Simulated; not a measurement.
# Be2, a composed functional: a self-consistent calculation at fixed positions

Program: an electronic-structure code (development build), plane waves with its own PAW datasets. The cell matches entry 9012016 of the Crystallography Open Database, at 0.997 times its volume per atom.

## Input

Lengths are in Å, energies in eV and positions fractional. Keys for the starting density, mixing and convergence are left out.

```yaml
crystal:
  lattice:
    - [2.29618768, 0.0, 0.0]
    - [-1.14809384, 1.98855728, 0.0]
    - [0.0, 0.0, 3.59624834]
  atoms:
    - { symbol: Be, position: [0.33333, 0.66667, 0.25] }
    - { symbol: Be, position: [0.66666, 0.33333, 0.75] }
kpoints:
  mp_grid: { grid: [9, 9, 5], shift: [0.0, 0.0, 0.0] }
magnetization:
  spin_polarized: false
scf:
  occupations: { method: fermi_dirac }
  lower_state_search: "off"
hamiltonian:
  pseudopotentials: { kind: paw }
  xc: { exchange: pbe, correlation: pbe }
basis:
  ecutwfc: 420
```

## Result

- Free energy: -185.5328 eV per cell, -92.7664 eV per atom (its zero depends on the PAW datasets)
- Energy extrapolated to zero smearing: -185.5307 eV per cell
- Valence electrons: 4
- k-points at the start of the run: 36
- Spin: not polarised

Electrons near each atom are the smooth valence density's integral over a sphere (radii in Å: Be 1.31). The spheres may overlap, only waves up to 11 Å⁻¹ are summed, and the values aren't ionic charges.

| Atom | Electrons |
|---|---|
| Be 1 | 2.31 |
| Be 2 | 2.31 |

Long-wave Fourier components of the smooth valence density, as its integral over the cell times exp(-iG·r), in electrons:

| h k l | d, Å | Re | Im |
|---|---|---|---|
| 1 0 0 | 1.989 | -0.09 | 0.00 |
| 1 -1 0 | 1.989 | -0.09 | 0.00 |
| 0 1 0 | 1.989 | -0.09 | 0.00 |
| 0 0 2 | 1.798 | 0.07 | 0.00 |
| 1 0 1 | 1.740 | 0.08 | 0.00 |
| 1 0 -1 | 1.740 | -0.08 | 0.00 |
| 1 -1 1 | 1.740 | -0.08 | 0.00 |
| 1 -1 -1 | 1.740 | 0.08 | 0.00 |
| 0 1 1 | 1.740 | -0.08 | 0.00 |
| 0 1 -1 | 1.740 | 0.08 | 0.00 |
| 0 1 2 | 1.334 | -0.04 | 0.00 |
| 0 1 -2 | 1.334 | -0.04 | 0.00 |
| 1 0 2 | 1.334 | -0.04 | 0.00 |
| 1 0 -2 | 1.334 | -0.04 | 0.00 |

This state isn't known to be the ground state.
